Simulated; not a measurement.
# ErS2Rb, PBE: a self-consistent calculation at fixed positions

Program: an electronic-structure code (development build), plane waves with its own PAW datasets. The cell is a known structure type with other elements put in, then strained and with its atoms displaced. It was generated, and needn't be a real material.

## Input

Lengths are in Å, energies in eV and positions fractional. Keys for the starting density, mixing and convergence are left out.

```yaml
crystal:
  lattice:
    - [2.002316, 3.468675, 0.013578]
    - [-1.955467, 3.441626, 0.003963]
    - [0.002521, -2.284331, 7.497073]
  atoms:
    - { symbol: Er, position: [0.503361, 0.482205, 0.485886] }
    - { symbol: S, position: [0.241864, 0.189762, 0.733624] }
    - { symbol: S, position: [0.864275, 0.795813, 0.313765] }
    - { symbol: Rb, position: [0.074978, 0.937608, 0.011505] }
kpoints:
  mp_grid: { grid: [5, 5, 3], shift: [0.5, 0.0, 0.5] }
magnetization:
  spin_polarized: false
scf:
  occupations: { method: fermi_dirac }
  lower_state_search: "off"
hamiltonian:
  pseudopotentials: { kind: paw }
  xc: pbe
basis:
  ecutwfc: 420
```

## Result

- Free energy: -17163.1050 eV per cell, -4290.7762 eV per atom (its zero depends on the PAW datasets)
- Energy extrapolated to zero smearing: -17162.8140 eV per cell
- Valence electrons: 43
- k-points at the start of the run: 38
- Spin: not polarised

Electrons near each atom are the smooth valence density's integral over a sphere (radii in Å: Er 1.40, S 1.32, Rb 1.40). The spheres may overlap, only waves up to 11 Å⁻¹ are summed, and the values aren't ionic charges.

| Atom | Electrons |
|---|---|
| Er 1 | 20.03 |
| S 2 | 5.27 |
| S 3 | 5.51 |
| Rb 4 | 7.53 |

Long-wave Fourier components of the smooth valence density, as its integral over the cell times exp(-iG·r), in electrons:

| h k l | d, Å | Re | Im |
|---|---|---|---|
| 0 0 1 | 7.503 | -15.1 | -1.89 |
| 0 0 2 | 3.751 | 15.2 | 4.04 |
| 1 0 0 | 3.418 | -8.90 | -2.69 |
| 1 1 -1 | 3.412 | -13.7 | 0.30 |
| 0 1 0 | 3.375 | -8.84 | 0.24 |
| 1 1 0 | 3.307 | 15.5 | 2.41 |
| 1 0 -1 | 3.296 | 13.5 | -2.34 |
| 0 1 -1 | 3.269 | 13.4 | 1.24 |
| 1 0 1 | 2.953 | 21.5 | -3.15 |
| 1 1 -2 | 2.938 | 23.5 | -0.94 |
| 0 1 1 | 2.917 | 22.0 | 3.61 |
| 1 1 1 | 2.747 | -6.44 | -4.60 |
| 1 0 -2 | 2.732 | -9.33 | 1.45 |
| 0 1 -2 | 2.723 | -9.70 | 3.00 |

This state isn't known to be the ground state.
